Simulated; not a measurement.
# KS2Cr, a composed functional: a self-consistent calculation at fixed positions

Program: an electronic-structure code (development build), plane waves with its own PAW datasets. The cell is a known structure type with other elements put in, at an estimated volume. It was generated, and needn't be a real material.

## Input

Lengths are in Å, energies in eV and positions fractional. Keys for the starting density, mixing and convergence are left out.

```yaml
crystal:
  lattice:
    - [3.519637, 0.0, 0.0]
    - [-1.759818, 3.048101, 0.0]
    - [-1.759818, 1.016034, 8.186915]
  atoms:
    - { symbol: K, position: [0.5, 0.5, 0.5] }
    - { symbol: S, position: [0.264, 0.736, 0.792] }
    - { symbol: S, position: [0.736, 0.264, 0.208] }
    - { symbol: Cr, position: [0.0, 0.0, 0.0], spin: 3.0 }
kpoints:
  mp_grid: { grid: [4, 4, 1], shift: [0, 0, 0] }
magnetization:
  spin_polarized: true
scf:
  occupations: { method: fermi_dirac, width: 0.0135 }
hamiltonian:
  pseudopotentials: { kind: paw }
  xc:
    exchange: pbe
    correlation: pbe
    exx: { coeff: 0.365, omega: 0.248 }
basis:
  ecutwfc: 420
```

## Result

The hybrid ran on the mesh above. Its free energy and density were then corrected to a 6×6×3 mesh, by adding the change that a PBE run showed between the two meshes.

- Free energy: -6724.6001 eV per cell, -1681.1500 eV per atom (its zero depends on the PAW datasets)
- Valence electrons: 35
- k-points at the start of the run: 7
- Spin: collinear
- Total spin moment of the cell: about 3.0 μB

Electrons near each atom are the smooth valence density's integral over a sphere (radii in Å: K 1.40, S 1.32, Cr 1.40). The spheres may overlap, only waves up to 11 Å⁻¹ are summed, and the values aren't ionic charges. The spin moments are the program's own, from other spheres that don't overlap.

| Atom | Electrons | Spin moment, μB |
|---|---|---|
| K 1 | 7.87 | -0.01 |
| S 2 | 5.29 | -0.20 |
| S 3 | 5.29 | -0.20 |
| Cr 4 | 12.71 | 3.23 |

Long-wave Fourier components of the smooth valence density, as its integral over the cell times exp(-iG·r), in electrons:

| h k l | d, Å | Re | Im |
|---|---|---|---|
| 0 0 1 | 8.187 | 7.86 | 0.00 |
| 0 0 2 | 4.093 | 10.1 | 0.00 |
| 1 -1 -1 | 3.025 | 3.72 | 0.00 |
| 0 1 0 | 3.025 | 3.72 | 0.00 |
| 1 0 0 | 3.025 | 3.72 | 0.00 |
| 0 1 1 | 2.958 | 9.08 | 0.00 |
| 1 0 -1 | 2.958 | 9.08 | 0.00 |
| 1 -1 0 | 2.958 | 9.08 | 0.00 |
| 1 0 1 | 2.730 | 17.4 | 0.00 |
| 1 -1 -2 | 2.730 | 17.4 | 0.00 |
| 0 1 -1 | 2.730 | 17.4 | 0.00 |
| 0 0 3 | 2.729 | 1.00 | 0.00 |
| 0 1 2 | 2.590 | 2.36 | 0.00 |
| 1 0 -2 | 2.590 | 2.36 | 0.00 |

This state isn't known to be the ground state.
